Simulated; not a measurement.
# Te4Au2Br2, HSE06: a self-consistent calculation at fixed positions

Program: an electronic-structure code (development build), plane waves with its own PAW datasets. The cell is a known structure type with other elements put in, then strained and with its atoms displaced. It was generated, and needn't be a real material.

## Input

Lengths are in Å, energies in eV and positions fractional. Keys for the starting density, mixing and convergence are left out.

```yaml
crystal:
  lattice:
    - [3.87214, -0.000681, -0.082713]
    - [-0.002113, 11.779992, 0.076115]
    - [-0.096682, 0.028688, 4.385215]
  atoms:
    - { symbol: Te, position: [0.472525, 0.082144, 0.198169] }
    - { symbol: Te, position: [0.479201, 0.415182, 0.190158] }
    - { symbol: Te, position: [0.477165, 0.922515, 0.787677] }
    - { symbol: Te, position: [0.488686, 0.58081, 0.81064] }
    - { symbol: Au, position: [0.990819, 0.005321, 0.476097] }
    - { symbol: Au, position: [0.990182, 0.494288, 0.494325] }
    - { symbol: Br, position: [0.970402, 0.244189, 0.731439] }
    - { symbol: Br, position: [0.005143, 0.750878, 0.270804] }
kpoints:
  mp_grid: { grid: [3, 1, 3], shift: [0, 0, 0] }
magnetization:
  spin_polarized: false
scf:
  occupations: { method: fermi_dirac, width: 0.0137 }
hamiltonian:
  pseudopotentials: { kind: paw }
  xc: hse06
basis:
  ecutwfc: 420
```

## Result

The hybrid ran on the mesh above. Its free energy and density were then corrected to a 5×2×4 mesh, by adding the change that a PBE run showed between the two meshes.

- Free energy: -59811.2704 eV per cell, -7476.4088 eV per atom (its zero depends on the PAW datasets)
- Valence electrons: 116
- k-points at the start of the run: 5
- Spin: not polarised

Electrons near each atom are the smooth valence density's integral over a sphere (radii in Å: Te 1.40, Au 1.40, Br 1.40). The spheres may overlap, only waves up to 11 Å⁻¹ are summed, and the values aren't ionic charges.

| Atom | Electrons |
|---|---|
| Te 1 | 14.37 |
| Te 2 | 14.29 |
| Te 3 | 14.27 |
| Te 4 | 14.23 |
| Au 5 | 18.34 |
| Au 6 | 18.18 |
| Br 7 | 6.09 |
| Br 8 | 6.07 |

Long-wave Fourier components of the smooth valence density, as the integral over the cell of the density times exp(-iG·r), in electrons:

| h k l | d, Å | Re | Im |
|---|---|---|---|
| 0 1 0 | 11.779 | 0.58 | -1.99 |
| 0 2 0 | 5.890 | 49.8 | -0.35 |
| 0 0 1 | 4.382 | -15.2 | -2.50 |
| 0 1 1 | 4.125 | -14.4 | -0.92 |
| 0 1 -1 | 4.090 | 11.0 | 1.51 |
| 0 3 0 | 3.926 | 0.74 | -3.04 |
| 1 0 0 | 3.869 | -8.23 | -3.49 |
| 1 1 0 | 3.676 | 0.45 | -1.53 |
| 1 -1 0 | 3.676 | -0.29 | -0.74 |
| 0 2 1 | 3.538 | -18.3 | -2.24 |
| 0 2 -1 | 3.494 | -18.2 | 0.55 |
| 1 2 0 | 3.234 | -1.96 | -1.76 |
| 1 -2 0 | 3.234 | -2.51 | -1.62 |
| 1 0 -1 | 2.965 | -34.5 | -0.45 |

This state isn't known to be the ground state.
